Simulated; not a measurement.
# B2YSn3, PBEsol: a self-consistent calculation at fixed positions

Program: an electronic-structure code (development build), plane waves with its own PAW datasets. The cell is a known structure type with other elements put in, at an estimated volume. It was generated, and needn't be a real material.

## Input

Lengths are in Å, energies in eV and positions fractional. Keys for the starting density, mixing and convergence are left out.

```yaml
crystal:
  lattice:
    - [5.896773, 0.0, 0.0]
    - [-2.948386, 5.10676, 0.0]
    - [0.0, 0.0, 3.559387]
  atoms:
    - { symbol: B, position: [0.3333, 0.6667, 0.0] }
    - { symbol: B, position: [0.6666, 0.3333, 0.0] }
    - { symbol: "Y", position: [0.0, 0.0, 0.0] }
    - { symbol: Sn, position: [0.5, 0.0, 0.5] }
    - { symbol: Sn, position: [0.5, 0.5, 0.5] }
    - { symbol: Sn, position: [0.0, 0.5, 0.5] }
kpoints:
  mp_grid: { grid: [4, 4, 5], shift: [0.0, 0.0, 0.0] }
magnetization:
  spin_polarized: false
scf:
  occupations: { method: fermi_dirac }
  lower_state_search: "off"
hamiltonian:
  pseudopotentials: { kind: paw }
  xc: pbesol
basis:
  ecutwfc: 420
```

## Result

- Free energy: -21945.7934 eV per cell, -3657.6322 eV per atom (its zero depends on the PAW datasets)
- Energy extrapolated to zero smearing: -21945.7198 eV per cell
- Valence electrons: 59
- k-points at the start of the run: 21
- Spin: not polarised

Electrons near each atom are the smooth valence density's integral over a sphere (radii in Å: B 1.15, Y 1.40, Sn 1.40). The spheres may overlap, only waves up to 11 Å⁻¹ are summed, and the values aren't ionic charges.

| Atom | Electrons |
|---|---|
| B 1 | 2.65 |
| B 2 | 2.65 |
| Y 3 | 8.83 |
| Sn 4 | 12.48 |
| Sn 5 | 12.48 |
| Sn 6 | 12.48 |

Long-wave Fourier components of the smooth valence density, as its integral over the cell times exp(-iG·r), in electrons:

| h k l | d, Å | Re | Im |
|---|---|---|---|
| 0 1 0 | 5.107 | -5.47 | 0.00 |
| 1 -1 0 | 5.107 | -5.47 | 0.00 |
| 1 0 0 | 5.107 | -5.47 | 0.00 |
| 0 0 1 | 3.559 | -18.2 | 0.00 |
| 1 1 0 | 2.948 | -0.26 | 0.00 |
| 1 -2 0 | 2.948 | -0.26 | 0.00 |
| 2 -1 0 | 2.948 | -0.26 | 0.00 |
| 0 1 1 | 2.920 | 11.6 | 0.00 |
| 0 1 -1 | 2.920 | 11.6 | 0.00 |
| 1 -1 1 | 2.920 | 11.6 | 0.00 |
| 1 -1 -1 | 2.920 | 11.6 | 0.00 |
| 1 0 1 | 2.920 | 11.6 | 0.00 |
| 1 0 -1 | 2.920 | 11.6 | 0.00 |
| 0 2 0 | 2.553 | 24.2 | 0.00 |

This state isn't known to be the ground state.
